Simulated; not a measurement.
# NaBa2CuO6, HSE06: a self-consistent calculation at fixed positions

Program: an electronic-structure code (development build), plane waves with its own PAW datasets. The cell is a known structure type with other elements put in, at an estimated volume. It was generated, and needn't be a real material.

## Input

Lengths are in Å, energies in eV and positions fractional. Keys for the starting density, mixing and convergence are left out.

```yaml
crystal:
  lattice:
    - [0.0, 4.087738, 4.087738]
    - [4.087738, 0.0, 4.087738]
    - [4.087738, 4.087738, 0.0]
  atoms:
    - { symbol: Na, position: [0.5, 0.5, 0.5] }
    - { symbol: Ba, position: [0.25, 0.25, 0.25] }
    - { symbol: Ba, position: [0.75, 0.75, 0.75] }
    - { symbol: Cu, position: [0.0, 0.0, 0.0] }
    - { symbol: O, position: [0.776, 0.224, 0.224] }
    - { symbol: O, position: [0.224, 0.776, 0.224] }
    - { symbol: O, position: [0.224, 0.776, 0.776] }
    - { symbol: O, position: [0.776, 0.224, 0.776] }
    - { symbol: O, position: [0.224, 0.224, 0.776] }
    - { symbol: O, position: [0.776, 0.776, 0.224] }
kpoints:
  mp_grid: { grid: [2, 2, 2], shift: [0, 0, 0] }
magnetization:
  spin_polarized: false
scf:
  occupations: { method: fermi_dirac }
hamiltonian:
  pseudopotentials: { kind: paw }
  xc: hse06
basis:
  ecutwfc: 420
```

## Result

The hybrid ran on the mesh above. Its free energy and density were then corrected to a 4×4×4 mesh, by adding the change that a PBE run showed between the two meshes.

- Free energy: -23417.3149 eV per cell, -2341.7315 eV per atom (its zero depends on the PAW datasets)
- Valence electrons: 84
- k-points at the start of the run: 3
- Spin: not polarised

Electrons near each atom are the smooth valence density's integral over a sphere (radii in Å: Na 1.40, Ba 1.40, Cu 1.40, O 0.95). The spheres may overlap, only waves up to 11 Å⁻¹ are summed, and the values aren't ionic charges.

| Atom | Electrons |
|---|---|
| Na 1 | 8.62 |
| Ba 2 | 7.36 |
| Ba 3 | 7.36 |
| Cu 4 | 20.72 |
| O 5 | 5.55 |
| O 6 | 5.55 |
| O 7 | 5.55 |
| O 8 | 5.55 |
| O 9 | 5.55 |
| O 10 | 5.55 |

Long-wave Fourier components of the smooth valence density, as its integral over the cell times exp(-iG·r), in electrons:

| h k l | d, Å | Re | Im |
|---|---|---|---|
| 0 0 1 | 4.720 | 14.1 | 0.00 |
| 0 1 0 | 4.720 | 14.1 | 0.00 |
| 1 0 0 | 4.720 | 14.1 | 0.00 |
| 1 1 1 | 4.720 | 14.1 | 0.00 |
| 0 1 1 | 4.088 | 23.5 | 0.00 |
| 1 0 1 | 4.088 | 23.5 | 0.00 |
| 1 1 0 | 4.088 | 23.5 | 0.00 |
| 1 2 1 | 2.890 | 19.1 | 0.00 |
| 2 1 1 | 2.890 | 19.1 | 0.00 |
| 0 1 -1 | 2.890 | 19.1 | 0.00 |
| 1 0 -1 | 2.890 | 19.1 | 0.00 |
| 1 1 2 | 2.890 | 19.1 | 0.00 |
| 1 -1 0 | 2.890 | 19.1 | 0.00 |
| 0 1 2 | 2.465 | 5.65 | 0.00 |

This state isn't known to be the ground state.
